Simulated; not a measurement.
# Cs8GaSi3As8, r2SCAN: a self-consistent calculation at fixed positions

Program: an electronic-structure code (development build), plane waves with its own PAW datasets. The cell is a crystal's, with a point defect. It was generated, and needn't be a real material.

## Input

Lengths are in Å, energies in eV and positions fractional. Keys for the starting density, mixing and convergence are left out.

```yaml
crystal:
  lattice:
    - [-7.121796, 3.765183, 9.755334]
    - [-0.193088, -7.694002, -0.080291]
    - [7.058914, 4.064988, 3.08683]
  atoms:
    - { symbol: Cs, position: [0.32432, 0.317497, 0.015038] }
    - { symbol: Cs, position: [0.82463, 0.842149, 0.530504] }
    - { symbol: Cs, position: [0.168917, 0.161927, 0.473765] }
    - { symbol: Cs, position: [0.675225, 0.668094, 0.97682] }
    - { symbol: Cs, position: [0.071775, 0.755303, 0.78401] }
    - { symbol: Cs, position: [0.577994, 0.265379, 0.283798] }
    - { symbol: Cs, position: [0.434176, 0.760924, 0.736963] }
    - { symbol: Cs, position: [0.925571, 0.223602, 0.215352] }
    - { symbol: Ga, position: [0.380378, 0.892425, 0.387924] }
    - { symbol: Si, position: [0.874513, 0.377747, 0.881099] }
    - { symbol: Si, position: [0.129899, 0.614326, 0.12652] }
    - { symbol: Si, position: [0.634156, 0.129938, 0.625592] }
    - { symbol: As, position: [0.455263, 0.195822, 0.64937] }
    - { symbol: As, position: [0.964622, 0.717885, 0.145775] }
    - { symbol: As, position: [0.049155, 0.305487, 0.875651] }
    - { symbol: As, position: [0.546291, 0.799373, 0.369506] }
    - { symbol: As, position: [0.198666, 0.634225, 0.385798] }
    - { symbol: As, position: [0.709602, 0.147125, 0.879466] }
    - { symbol: As, position: [0.290478, 0.858051, 0.109011] }
    - { symbol: As, position: [0.797166, 0.354876, 0.620627] }
kpoints:
  mp_grid: { grid: [2, 3, 3], shift: [0.0, 0.0, 0.5] }
magnetization:
  spin_polarized: false
scf:
  occupations: { method: gaussian, width: 0.0989 }
  lower_state_search: "off"
hamiltonian:
  pseudopotentials: { kind: paw }
  xc: r2scan
basis:
  ecutwfc: 500
```

## Result

- Free energy: -90122.1432 eV per cell, -4506.1072 eV per atom (its zero depends on the PAW datasets)
- Energy extrapolated to zero smearing: -90122.1193 eV per cell
- Valence electrons: 217
- k-points at the start of the run: 10
- Spin: not polarised

Electrons near each atom are the smooth valence density's integral over a sphere (radii in Å: Cs 1.40, Ga 1.40, Si 1.40, As 1.40). The spheres may overlap, only waves up to 11 Å⁻¹ are summed, and the values aren't ionic charges.

| Atom | Electrons |
|---|---|
| Cs 1 | 6.70 |
| Cs 2 | 6.70 |
| Cs 3 | 6.70 |
| Cs 4 | 6.70 |
| Cs 5 | 6.70 |
| Cs 6 | 6.69 |
| Cs 7 | 6.70 |
| Cs 8 | 6.70 |
| Ga 9 | 12.40 |
| Si 10 | 3.58 |
| Si 11 | 3.70 |
| Si 12 | 3.67 |
| As 13 | 14.29 |
| As 14 | 14.21 |
| As 15 | 14.34 |
| As 16 | 14.25 |
| As 17 | 14.18 |
| As 18 | 14.32 |
| As 19 | 14.15 |
| As 20 | 14.30 |

Long-wave Fourier components of the smooth valence density, as its integral over the cell times exp(-iG·r), in electrons:

| h k l | d, Å | Re | Im |
|---|---|---|---|
| 1 0 0 | 11.794 | -4.62 | -6.14 |
| 0 0 1 | 7.398 | -4.83 | -3.98 |
| 1 0 -1 | 7.015 | 52.0 | 1.13 |
| 0 1 -1 | 6.892 | -57.4 | -1.08 |
| 1 -1 0 | 6.597 | -56.3 | -0.56 |
| 1 -1 1 | 6.504 | 7.13 | 2.03 |
| 0 1 0 | 6.259 | 9.79 | 4.73 |
| 2 0 0 | 5.897 | 1.55 | 5.15 |
| 1 0 1 | 5.716 | 0.29 | 3.21 |
| 1 1 -1 | 5.518 | 6.68 | 6.78 |
| 2 -1 0 | 5.361 | 4.01 | 7.53 |
| 2 0 -1 | 5.217 | -3.18 | -3.77 |
| 2 -1 1 | 4.963 | -0.86 | -6.76 |
| 1 1 0 | 4.853 | -1.12 | -7.29 |

This state isn't known to be the ground state.
